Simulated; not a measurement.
# Pr4Pd2F8, PBE: a self-consistent calculation at fixed positions

Program: an electronic-structure code (development build), plane waves with its own PAW datasets. The cell is a crystal's, with a point defect. It was generated, and needn't be a real material.

## Input

Lengths are in Å, energies in eV and positions fractional. Keys for the starting density, mixing and convergence are left out.

```yaml
crystal:
  lattice:
    - [-5.537812, 0.019398, 0.003101]
    - [0.020022, -5.627435, 0.015579]
    - [2.7654, -0.026763, 6.159378]
  atoms:
    - { symbol: Pr, position: [0.367123, 0.020014, 0.732669] }
    - { symbol: Pr, position: [0.84589, 0.47226, 0.713223] }
    - { symbol: Pd, position: [0.607753, 0.977926, 0.28263] }
    - { symbol: Pr, position: [0.12831, 0.503551, 0.258715] }
    - { symbol: Pd, position: [0.006145, 0.000138, 0.007018] }
    - { symbol: Pr, position: [0.518939, 0.508337, 0.037997] }
    - { symbol: F, position: [0.711371, 0.763884, 0.948836] }
    - { symbol: F, position: [0.762208, 0.233005, 0.018981] }
    - { symbol: F, position: [0.260416, 0.256284, 0.048616] }
    - { symbol: F, position: [0.214521, 0.764946, 0.946749] }
    - { symbol: F, position: [0.165839, 0.915409, 0.345366] }
    - { symbol: F, position: [0.672681, 0.575348, 0.357216] }
    - { symbol: F, position: [0.839642, 0.063976, 0.637142] }
    - { symbol: F, position: [0.313233, 0.454347, 0.606609] }
kpoints:
  mp_grid: { grid: [4, 3, 3], shift: [0.5, 0.5, 0.0] }
magnetization:
  spin_polarized: false
scf:
  occupations: { method: gaussian, width: 0.1187 }
  lower_state_search: "off"
hamiltonian:
  pseudopotentials: { kind: paw }
  xc: pbe
total_charge: 1
basis:
  ecutwfc: 420
```

## Result

- Free energy: -48163.6140 eV per cell, -3440.2581 eV per atom (its zero depends on the PAW datasets)
- Energy extrapolated to zero smearing: -48163.4052 eV per cell
- Valence electrons: 143
- k-points at the start of the run: 18
- Spin: not polarised

Electrons near each atom are the smooth valence density's integral over a sphere (radii in Å: Pr 1.40, Pd 1.40, F 0.96). The spheres may overlap, only waves up to 11 Å⁻¹ are summed, and the values aren't ionic charges.

| Atom | Electrons |
|---|---|
| Pr 1 | 10.47 |
| Pr 2 | 10.55 |
| Pd 3 | 17.17 |
| Pr 4 | 10.66 |
| Pd 5 | 18.16 |
| Pr 6 | 11.40 |
| F 7 | 6.86 |
| F 8 | 6.86 |
| F 9 | 6.88 |
| F 10 | 6.85 |
| F 11 | 6.71 |
| F 12 | 6.81 |
| F 13 | 6.69 |
| F 14 | 6.73 |

Long-wave Fourier components of the smooth valence density, as its integral over the cell times exp(-iG·r), in electrons:

| h k l | d, Å | Re | Im |
|---|---|---|---|
| 0 0 1 | 6.161 | 26.8 | -9.13 |
| 0 1 0 | 5.627 | 13.0 | 1.79 |
| 1 0 0 | 5.053 | 0.61 | 3.88 |
| 1 0 -1 | 5.049 | 6.84 | -7.72 |
| 0 1 1 | 4.167 | 13.2 | -3.91 |
| 0 1 -1 | 4.144 | 1.55 | 2.96 |
| 1 -1 -1 | 3.774 | 6.78 | -3.30 |
| 1 -1 0 | 3.768 | 6.55 | 4.96 |
| 1 1 0 | 3.752 | 6.48 | 0.23 |
| 1 1 -1 | 3.742 | 7.87 | -8.78 |
| 1 0 1 | 3.301 | 8.71 | 5.17 |
| 1 0 -2 | 3.297 | 14.3 | 0.07 |
| 0 0 2 | 3.080 | 4.84 | -0.22 |
| 1 -1 -2 | 2.856 | 21.2 | 5.68 |

This state isn't known to be the ground state.
